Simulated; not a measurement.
# Zn4Pd3, r2SCAN: a self-consistent calculation at fixed positions

Program: an electronic-structure code (development build), plane waves with its own PAW datasets. The cell is a crystal's, with a point defect. It was generated, and needn't be a real material.

## Input

Lengths are in Å, energies in eV and positions fractional. Keys for the starting density, mixing and convergence are left out.

```yaml
crystal:
  lattice:
    - [2.742873, 2.695356, -3.384345]
    - [-2.932831, 2.818956, 3.329015]
    - [2.719054, -0.128157, 3.257624]
  atoms:
    - { symbol: Zn, position: [0.997019, 0.03724, 0.012121] }
    - { symbol: Zn, position: [0.483995, 0.527714, 0.014147] }
    - { symbol: Zn, position: [0.733127, 0.264319, 0.584001] }
    - { symbol: Zn, position: [0.237506, 0.701345, 0.480873] }
    - { symbol: Pd, position: [0.747333, 0.74014, 0.558146] }
    - { symbol: Pd, position: [0.497253, 0.990602, 0.021088] }
    - { symbol: Pd, position: [0.088069, 0.496968, 0.032243] }
kpoints:
  mp_grid: { grid: [4, 4, 4], shift: [0.0, 0.5, 0.5] }
magnetization:
  spin_polarized: false
scf:
  occupations: { method: fermi_dirac }
  lower_state_search: "off"
hamiltonian:
  pseudopotentials: { kind: paw }
  xc: r2scan
basis:
  ecutwfc: 500
```

## Result

- Free energy: -34259.1080 eV per cell, -4894.1583 eV per atom (its zero depends on the PAW datasets)
- Energy extrapolated to zero smearing: -34259.0770 eV per cell
- Valence electrons: 102
- k-points at the start of the run: 32
- Spin: not polarised

Electrons near each atom are the smooth valence density's integral over a sphere (radii in Å: Zn 1.40, Pd 1.40). The spheres may overlap, only waves up to 11 Å⁻¹ are summed, and the values aren't ionic charges.

| Atom | Electrons |
|---|---|
| Zn 1 | 11.72 |
| Zn 2 | 12.41 |
| Zn 3 | 11.62 |
| Zn 4 | 11.91 |
| Pd 5 | 17.56 |
| Pd 6 | 17.64 |
| Pd 7 | 18.20 |

Long-wave Fourier components of the smooth valence density, as its integral over the cell times exp(-iG·r), in electrons:

| h k l | d, Å | Re | Im |
|---|---|---|---|
| 0 1 0 | 4.730 | -5.07 | 14.5 |
| 1 0 0 | 4.563 | -2.69 | 5.87 |
| 1 -1 0 | 4.327 | -12.4 | 13.3 |
| 0 0 1 | 4.173 | 16.1 | 2.50 |
| 1 0 -1 | 3.332 | 9.87 | -17.0 |
| 1 -1 -1 | 3.305 | -4.42 | 8.37 |
| 0 1 1 | 3.191 | 5.06 | -11.6 |
| 0 1 -1 | 3.071 | 2.90 | -12.5 |
| 1 0 1 | 2.877 | -11.9 | -17.1 |
| 1 -1 1 | 2.772 | 2.96 | 13.4 |
| 1 1 0 | 2.752 | 0.31 | 4.67 |
| 1 -2 0 | 2.598 | 3.16 | -15.4 |
| 2 -1 0 | 2.514 | 9.58 | 18.1 |
| 1 1 -1 | 2.370 | -8.21 | -1.43 |

This state isn't known to be the ground state.
